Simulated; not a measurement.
# Cl, r2SCAN: a self-consistent calculation at fixed positions

Program: an electronic-structure code (development build), plane waves with its own PAW datasets. The system is an isolated atom, molecule or cluster in a periodic box.

## Input

Lengths are in Å, energies in eV and positions fractional. Keys for the starting density, mixing and convergence are left out.

```yaml
crystal:
  lattice:
    - [9.587131, 0.0, 0.0]
    - [0.0, 9.587131, 0.0]
    - [0.0, 0.0, 9.587131]
  atoms:
    - { symbol: Cl, position: [0.5, 0.5, 0.5], spin: 2.0 }
kpoints:
  mp_grid: { grid: [1, 1, 1], shift: [0.0, 0.0, 0.0] }
magnetization:
  spin_polarized: true
scf:
  occupations: { method: fermi_dirac }
hamiltonian:
  pseudopotentials: { kind: paw }
  xc: r2scan
basis:
  ecutwfc: 500
total_charge: 1
```

## Result

- Free energy: -1071.5454 eV per cell, -1071.5454 eV per atom (its zero depends on the PAW datasets)
- Energy extrapolated to zero smearing: -1071.5447 eV per cell
- Valence electrons: 6
- k-points at the start of the run: 1 (the crystal's symmetry wasn't imposed)
- Spin: collinear
- Total spin moment of the cell: about 2.0 μB

Electrons near each atom are the smooth valence density's integral over a sphere (radii in Å: Cl 1.28). The spheres may overlap, only waves up to 11 Å⁻¹ are summed, and the values aren't ionic charges. The spin moments are the program's own, from other spheres that don't overlap.

| Atom | Electrons | Spin moment, μB |
|---|---|---|
| Cl 1 | 5.29 | 2.00 |

Long-wave Fourier components of the smooth valence density, as its integral over the cell times exp(-iG·r), in electrons:

| h k l | d, Å | Re | Im |
|---|---|---|---|
| 0 0 1 | 9.587 | -5.62 | 0.00 |
| 0 1 0 | 9.587 | -5.62 | 0.00 |
| 1 0 0 | 9.587 | -5.66 | 0.00 |
| 0 1 1 | 6.779 | 5.34 | 0.00 |
| 0 1 -1 | 6.779 | 5.20 | 0.00 |
| 1 0 1 | 6.779 | 5.31 | 0.00 |
| 1 0 -1 | 6.779 | 5.31 | 0.00 |
| 1 1 0 | 6.779 | 5.31 | 0.00 |
| 1 -1 0 | 6.779 | 5.31 | 0.00 |
| 1 1 1 | 5.535 | -5.04 | 0.00 |
| 1 1 -1 | 5.535 | -4.91 | 0.00 |
| 1 -1 1 | 5.535 | -4.91 | 0.00 |
| 1 -1 -1 | 5.535 | -5.04 | 0.00 |
| 0 0 2 | 4.794 | 4.63 | 0.00 |

This state isn't known to be the ground state.
